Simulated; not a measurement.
# Si4Tb2Co2, PBE: a self-consistent calculation at fixed positions

Program: an electronic-structure code (development build), plane waves with its own PAW datasets. The cell is strained, with displaced atoms. It was generated, and needn't be a real material.

## Input

Lengths are in Å, energies in eV and positions fractional. Keys for the starting density, mixing and convergence are left out.

```yaml
crystal:
  lattice:
    - [3.98805, 0.000362, 0.001077]
    - [1.993296, -8.027661, 0.015011]
    - [-0.001058, 0.007061, -3.912001]
  atoms:
    - { symbol: Si, position: [0.288305, 0.491775, 0.245604] }
    - { symbol: Si, position: [0.756168, 0.491378, 0.783229] }
    - { symbol: Tb, position: [0.143003, 0.733801, 0.750672] }
    - { symbol: Tb, position: [0.931864, 0.261752, 0.302045] }
    - { symbol: Si, position: [0.442988, 0.083054, 0.760109] }
    - { symbol: Si, position: [0.545582, 0.902518, 0.296691] }
    - { symbol: Co, position: [0.680962, 0.650565, 0.257643] }
    - { symbol: Co, position: [0.323752, 0.362943, 0.750307] }
kpoints:
  mp_grid: { grid: [5, 3, 5], shift: [0.0, 0.5, 0.0] }
magnetization:
  spin_polarized: false
scf:
  occupations: { method: fermi_dirac }
  lower_state_search: "off"
hamiltonian:
  pseudopotentials: { kind: paw }
  xc: pbe
basis:
  ecutwfc: 420
```

## Result

- Free energy: -32676.6793 eV per cell, -4084.5849 eV per atom (its zero depends on the PAW datasets)
- Energy extrapolated to zero smearing: -32675.8979 eV per cell
- Valence electrons: 88
- k-points at the start of the run: 38
- Spin: not polarised

Electrons near each atom are the smooth valence density's integral over a sphere (radii in Å: Si 1.40, Tb 1.40, Co 1.39). The spheres may overlap, only waves up to 11 Å⁻¹ are summed, and the values aren't ionic charges.

| Atom | Electrons |
|---|---|
| Si 1 | 4.14 |
| Si 2 | 4.10 |
| Tb 3 | 17.08 |
| Tb 4 | 17.17 |
| Si 5 | 3.48 |
| Si 6 | 3.76 |
| Co 7 | 17.53 |
| Co 8 | 17.65 |

Long-wave Fourier components of the smooth valence density, as its integral over the cell times exp(-iG·r), in electrons:

| h k l | d, Å | Re | Im |
|---|---|---|---|
| 0 1 0 | 8.028 | -24.2 | 0.71 |
| 0 2 0 | 4.014 | -28.8 | 0.39 |
| 0 0 1 | 3.912 | -5.07 | 0.80 |
| 1 0 0 | 3.871 | 4.91 | -4.99 |
| 1 1 0 | 3.870 | -1.05 | -2.93 |
| 0 1 -1 | 3.522 | 2.11 | 4.52 |
| 0 1 1 | 3.512 | -2.14 | 2.17 |
| 1 -1 0 | 3.198 | 8.02 | 4.86 |
| 1 2 0 | 3.198 | 2.28 | 1.68 |
| 0 2 -1 | 2.807 | 22.0 | -1.99 |
| 0 2 1 | 2.796 | -14.4 | 1.46 |
| 1 1 -1 | 2.753 | 36.8 | -1.47 |
| 1 0 1 | 2.752 | 30.6 | -4.60 |
| 1 0 -1 | 2.751 | -36.0 | 0.72 |

This state isn't known to be the ground state.
